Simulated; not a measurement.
# PO4H4, PBE0: a self-consistent calculation at fixed positions

Program: an electronic-structure code (development build), plane waves with its own PAW datasets. The system is an isolated atom, molecule or cluster in a periodic box.

## Input

Lengths are in Å, energies in eV and positions fractional. Keys for the starting density, mixing and convergence are left out.

```yaml
crystal:
  lattice:
    - [11.264311, 0.0, 0.0]
    - [0.0, 11.264311, 0.0]
    - [0.0, 0.0, 11.264311]
  atoms:
    - { symbol: P, position: [0.5, 0.5, 0.5], spin: 0.2 }
    - { symbol: O, position: [0.583710665, 0.583710665, 0.583710665], spin: 0.2 }
    - { symbol: H, position: [0.572831626, 0.572831626, 0.668512174], spin: 0.0 }
    - { symbol: O, position: [0.583710665, 0.416289335, 0.416289335], spin: 0.2 }
    - { symbol: H, position: [0.636618658, 0.363381342, 0.45906189], spin: 0.0 }
    - { symbol: O, position: [0.416289335, 0.583710665, 0.416289335], spin: 0.2 }
    - { symbol: H, position: [0.363381342, 0.636618658, 0.45906189], spin: 0.0 }
    - { symbol: O, position: [0.416289335, 0.416289335, 0.583710665], spin: 0.2 }
    - { symbol: H, position: [0.427168374, 0.427168374, 0.668512174], spin: 0.0 }
kpoints:
  mp_grid: { grid: [1, 1, 1], shift: [0, 0, 0] }
magnetization:
  spin_polarized: true
scf:
  occupations: { method: fermi_dirac }
hamiltonian:
  pseudopotentials: { kind: paw }
  xc: pbe0
basis:
  ecutwfc: 420
```

## Result

- Free energy: -3087.2499 eV per cell, -343.0278 eV per atom (its zero depends on the PAW datasets)
- Valence electrons: 33
- k-points at the start of the run: 1
- Spin: collinear
- Total spin moment of the cell: about 1.0 μB

Electrons near each atom are the smooth valence density's integral over a sphere (radii in Å: P 1.39, O 0.95, H 0.66). The spheres may overlap, only waves up to 11 Å⁻¹ are summed, and the values aren't ionic charges. The spin moments are the program's own, from other spheres that don't overlap.

| Atom | Electrons | Spin moment, μB |
|---|---|---|
| P 1 | 7.88 | 0.04 |
| O 2 | 5.96 | 0.02 |
| H 3 | 1.02 | 0.01 |
| O 4 | 5.95 | 0.02 |
| H 5 | 1.02 | 0.01 |
| O 6 | 5.95 | 0.02 |
| H 7 | 1.02 | 0.01 |
| O 8 | 5.96 | 0.02 |
| H 9 | 1.02 | 0.01 |

Long-wave Fourier components of the smooth valence density, as its integral over the cell times exp(-iG·r), in electrons:

| h k l | d, Å | Re | Im |
|---|---|---|---|
| 0 0 1 | 11.264 | -27.5 | 1.08 |
| 0 1 0 | 11.264 | -27.8 | 0.00 |
| 1 0 0 | 11.264 | -27.8 | 0.00 |
| 0 1 1 | 7.965 | 23.2 | -0.99 |
| 0 1 -1 | 7.965 | 23.2 | 0.99 |
| 1 0 1 | 7.965 | 23.2 | -0.99 |
| 1 0 -1 | 7.965 | 23.2 | 0.99 |
| 1 1 0 | 7.965 | 24.0 | 0.00 |
| 1 -1 0 | 7.965 | 23.0 | 0.00 |
| 1 1 1 | 6.503 | -20.2 | -2.48 |
| 1 1 -1 | 6.503 | -20.2 | 2.48 |
| 1 -1 1 | 6.503 | -19.1 | 4.28 |
| 1 -1 -1 | 6.503 | -19.1 | -4.28 |
| 0 0 2 | 5.632 | 14.8 | -0.58 |

This state isn't known to be the ground state.
